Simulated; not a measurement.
# Ru3TmB2, PBE: a self-consistent calculation at fixed positions

Program: an electronic-structure code (development build), plane waves with its own PAW datasets. The cell is strained, with displaced atoms. It was generated, and needn't be a real material.

## Input

Lengths are in Å, energies in eV and positions fractional. Keys for the starting density, mixing and convergence are left out.

```yaml
crystal:
  lattice:
    - [2.804661, 4.738738, 0.03893]
    - [-2.597089, 4.618896, 0.086895]
    - [-0.026455, 0.040067, 2.906226]
  atoms:
    - { symbol: Ru, position: [0.504935, 0.474705, 0.477398] }
    - { symbol: Ru, position: [0.467279, 0.035449, 0.511097] }
    - { symbol: Ru, position: [0.969596, 0.504558, 0.552324] }
    - { symbol: Tm, position: [0.972444, 0.044782, 0.931039] }
    - { symbol: B, position: [0.325458, 0.338665, 0.943393] }
    - { symbol: B, position: [0.656727, 0.667968, 0.04789] }
kpoints:
  mp_grid: { grid: [4, 4, 6], shift: [0.5, 0.5, 0.0] }
magnetization:
  spin_polarized: false
scf:
  occupations: { method: fermi_dirac }
  lower_state_search: "off"
hamiltonian:
  pseudopotentials: { kind: paw }
  xc: pbe
basis:
  ecutwfc: 420
```

## Result

- Free energy: -30859.7331 eV per cell, -5143.2889 eV per atom (its zero depends on the PAW datasets)
- Energy extrapolated to zero smearing: -30859.5165 eV per cell
- Valence electrons: 77
- k-points at the start of the run: 48
- Spin: not polarised

Electrons near each atom are the smooth valence density's integral over a sphere (radii in Å: Ru 1.40, Tm 1.40, B 1.15). The spheres may overlap, only waves up to 11 Å⁻¹ are summed, and the values aren't ionic charges.

| Atom | Electrons |
|---|---|
| Ru 1 | 15.86 |
| Ru 2 | 15.88 |
| Ru 3 | 15.78 |
| Tm 4 | 21.17 |
| B 5 | 3.71 |
| B 6 | 3.37 |

Long-wave Fourier components of the smooth valence density, as its integral over the cell times exp(-iG·r), in electrons:

| h k l | d, Å | Re | Im |
|---|---|---|---|
| 1 0 0 | 4.767 | 3.91 | 3.43 |
| 1 1 0 | 4.674 | 4.21 | -2.37 |
| 0 1 0 | 4.586 | 3.23 | -9.78 |
| 0 0 1 | 2.905 | -10.9 | 8.99 |
| 2 1 0 | 2.752 | 8.74 | -1.16 |
| 1 -1 0 | 2.699 | 7.60 | -0.57 |
| 1 2 0 | 2.648 | 7.57 | -4.72 |
| 1 1 1 | 2.499 | 19.8 | 0.22 |
| 0 1 1 | 2.488 | 20.8 | 4.00 |
| 1 0 -1 | 2.483 | 20.4 | -6.80 |
| 1 0 1 | 2.478 | 18.9 | 10.9 |
| 1 1 -1 | 2.437 | 18.2 | -2.87 |
| 0 1 -1 | 2.422 | 16.2 | -5.28 |
| 2 0 0 | 2.384 | 33.0 | 9.89 |

This state isn't known to be the ground state.
